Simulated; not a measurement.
# BrBaGeH, r2SCAN: a self-consistent calculation at fixed positions

Program: an electronic-structure code (development build), plane waves with its own PAW datasets. The cell is a known structure type with other elements put in, at an estimated volume. It was generated, and needn't be a real material.

## Input

Lengths are in Å, energies in eV and positions fractional. Keys for the starting density, mixing and convergence are left out.

```yaml
crystal:
  lattice:
    - [2.327776, 4.031821, 0.0]
    - [-2.327776, 4.031821, 0.0]
    - [0.0, 0.0, 5.605535]
  atoms:
    - { symbol: Br, position: [0.6667, 0.6666, 0.5506] }
    - { symbol: Ba, position: [0.0, 0.0, 0.0] }
    - { symbol: Ge, position: [0.3333, 0.3334, 0.4463] }
    - { symbol: H, position: [0.6667, 0.6666, 0.883] }
kpoints:
  mp_grid: { grid: [5, 5, 3], shift: [0.0, 0.0, 0.5] }
magnetization:
  spin_polarized: false
scf:
  occupations: { method: cold, width: 0.0186 }
  lower_state_search: "off"
hamiltonian:
  pseudopotentials: { kind: paw }
  xc: r2scan
basis:
  ecutwfc: 500
```

## Result

- Free energy: -13075.8696 eV per cell, -3268.9674 eV per atom (its zero depends on the PAW datasets)
- Energy extrapolated to zero smearing: -13075.8696 eV per cell
- Valence electrons: 32
- k-points at the start of the run: 24
- Spin: not polarised

Electrons near each atom are the smooth valence density's integral over a sphere (radii in Å: Br 1.40, Ba 1.40, Ge 1.40, H 0.66). The spheres may overlap, only waves up to 11 Å⁻¹ are summed, and the values aren't ionic charges.

| Atom | Electrons |
|---|---|
| Br 1 | 6.09 |
| Ba 2 | 7.32 |
| Ge 3 | 12.64 |
| H 4 | 0.65 |

Long-wave Fourier components of the smooth valence density, as its integral over the cell times exp(-iG·r), in electrons:

| h k l | d, Å | Re | Im |
|---|---|---|---|
| 0 0 1 | 5.606 | -8.97 | -1.81 |
| 0 1 0 | 4.032 | -3.09 | -5.20 |
| 1 0 0 | 4.032 | -3.08 | -5.20 |
| 1 1 0 | 4.032 | -3.08 | 5.20 |
| 0 1 1 | 3.273 | 5.76 | 7.08 |
| 0 1 -1 | 3.273 | 14.1 | 5.21 |
| 1 0 1 | 3.273 | 5.75 | 7.08 |
| 1 0 -1 | 3.273 | 14.1 | 5.21 |
| 1 1 1 | 3.273 | 14.1 | -5.21 |
| 1 1 -1 | 3.273 | 5.75 | -7.08 |
| 0 0 2 | 2.803 | 12.2 | 4.85 |
| 1 2 0 | 2.328 | 12.2 | 0.00 |
| 1 -1 0 | 2.328 | 12.2 | 0.00 |
| 2 1 0 | 2.328 | 12.2 | 0.00 |

This state isn't known to be the ground state.
